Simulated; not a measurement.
# Os4, r2SCAN with spin-orbit coupling: a self-consistent calculation at fixed positions

Program: an electronic-structure code (development build), plane waves with its own PAW datasets. The cell is strained, with displaced atoms. It was generated, and needn't be a real material.

## Input

Lengths are in Å, energies in eV and positions fractional. Keys for the starting density, mixing and convergence are left out.

```yaml
crystal:
  lattice:
    - [4.081044, 2.444226, 0.008822]
    - [-1.322169, 2.378098, 0.004872]
    - [1.382558, 2.421853, 4.267837]
  atoms:
    - { symbol: Os, position: [0.036368, 0.37297, 0.257715], spin: 2, spin_axis: [0.27119, 0.47504, 0.83713] }
    - { symbol: Os, position: [0.516855, 0.895874, 0.277374], spin: 2, spin_axis: [0.27119, 0.47504, 0.83713] }
    - { symbol: Os, position: [0.464113, 0.114498, 0.717131], spin: 2, spin_axis: [0.27119, 0.47504, 0.83713] }
    - { symbol: Os, position: [0.965597, 0.674784, 0.744888], spin: 2, spin_axis: [0.27119, 0.47504, 0.83713] }
kpoints:
  mp_grid: { grid: [4, 7, 4], shift: [0.5, 0.0, 0.5] }
magnetization:
  noncollinear: true
  spin_orbit: true
scf:
  occupations: { method: fermi_dirac }
hamiltonian:
  pseudopotentials: { kind: paw_fr }
  xc: r2scan
basis:
  ecutwfc: 500
```

## Result

- Free energy: -45490.8956 eV per cell, -11372.7239 eV per atom (its zero depends on the PAW datasets)
- Energy extrapolated to zero smearing: -45490.8522 eV per cell
- Valence electrons: 64
- k-points at the start of the run: 112
- Spin: spinor wavefunctions, with every site's spin moment under 0.01 μB

Electrons near each atom are the smooth valence density's integral over a sphere (radii in Å: Os 1.40). The spheres may overlap, only waves up to 11 Å⁻¹ are summed, and the values aren't ionic charges.

| Atom | Electrons |
|---|---|
| Os 1 | 15.28 |
| Os 2 | 15.44 |
| Os 3 | 15.43 |
| Os 4 | 15.32 |

Long-wave Fourier components of the smooth valence density, as its integral over the cell times exp(-iG·r), in electrons:

| h k l | d, Å | Re | Im |
|---|---|---|---|
| 0 0 1 | 4.261 | -5.47 | -0.07 |
| 1 0 1 | 4.159 | 2.05 | 0.72 |
| 1 0 0 | 4.146 | -0.20 | -1.53 |
| 0 1 1 | 2.593 | -4.66 | 1.80 |
| 0 1 0 | 2.588 | 3.03 | 0.95 |
| 1 0 2 | 2.442 | -1.48 | 1.45 |
| 1 0 -1 | 2.435 | 2.90 | 0.01 |
| 1 1 1 | 2.394 | -13.0 | 1.23 |
| 2 0 1 | 2.377 | -13.0 | -0.79 |
| 1 -1 0 | 2.329 | -13.7 | -1.53 |
| 0 0 2 | 2.131 | -21.8 | -0.18 |
| 1 1 2 | 2.092 | 19.6 | -0.84 |
| 1 1 0 | 2.083 | -17.5 | 1.00 |
| 2 0 2 | 2.079 | -17.5 | -0.99 |

This state isn't known to be the ground state.
